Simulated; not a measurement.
# SnLuAu, PBE: a self-consistent calculation at fixed positions

Program: an electronic-structure code (development build), plane waves with its own PAW datasets. The cell matches entry 1510228 of the Crystallography Open Database, at 1.044 times its volume per atom.

## Input

Lengths are in Å, energies in eV and positions fractional. Keys for the starting density, mixing and convergence are left out.

```yaml
crystal:
  lattice:
    - [0.0, 3.329728, 3.329728]
    - [3.329728, 0.0, 3.329728]
    - [3.329728, 3.329728, 0.0]
  atoms:
    - { symbol: Sn, position: [0.0, 0.0, 0.0] }
    - { symbol: Lu, position: [0.5, 0.5, 0.5] }
    - { symbol: Au, position: [0.25, 0.25, 0.25] }
kpoints:
  mp_grid: { grid: [5, 5, 5], shift: [0.0, 0.0, 0.0] }
magnetization:
  spin_polarized: false
scf:
  occupations: { method: fermi_dirac }
  lower_state_search: "off"
hamiltonian:
  pseudopotentials: { kind: paw }
  xc: pbe
basis:
  ecutwfc: 420
```

## Result

- Free energy: -33908.2927 eV per cell, -11302.7642 eV per atom (its zero depends on the PAW datasets)
- Energy extrapolated to zero smearing: -33908.2859 eV per cell
- Valence electrons: 58
- k-points at the start of the run: 10
- Spin: not polarised

Electrons near each atom are the smooth valence density's integral over a sphere (radii in Å: Sn 1.40, Lu 1.40, Au 1.40). The spheres may overlap, only waves up to 11 Å⁻¹ are summed, and the values aren't ionic charges.

| Atom | Electrons |
|---|---|
| Sn 1 | 12.29 |
| Lu 2 | 22.84 |
| Au 3 | 18.00 |

Long-wave Fourier components of the smooth valence density, as its integral over the cell times exp(-iG·r), in electrons:

| h k l | d, Å | Re | Im |
|---|---|---|---|
| 0 1 0 | 3.845 | -9.58 | -14.0 |
| 1 0 0 | 3.845 | -9.58 | -14.0 |
| 1 1 1 | 3.845 | -9.58 | 14.0 |
| 0 0 1 | 3.845 | -9.58 | -14.0 |
| 0 1 1 | 3.330 | 14.3 | 0.00 |
| 1 0 1 | 3.330 | 14.3 | 0.00 |
| 1 1 0 | 3.330 | 14.3 | 0.00 |
| 1 1 2 | 2.354 | 29.8 | 0.00 |
| 1 2 1 | 2.354 | 29.8 | 0.00 |
| 1 -1 0 | 2.354 | 29.8 | 0.00 |
| 2 1 1 | 2.354 | 29.8 | 0.00 |
| 0 1 -1 | 2.354 | 29.8 | 0.00 |
| 1 0 -1 | 2.354 | 29.8 | 0.00 |
| 0 1 2 | 2.008 | -7.40 | 6.93 |

This state isn't known to be the ground state.
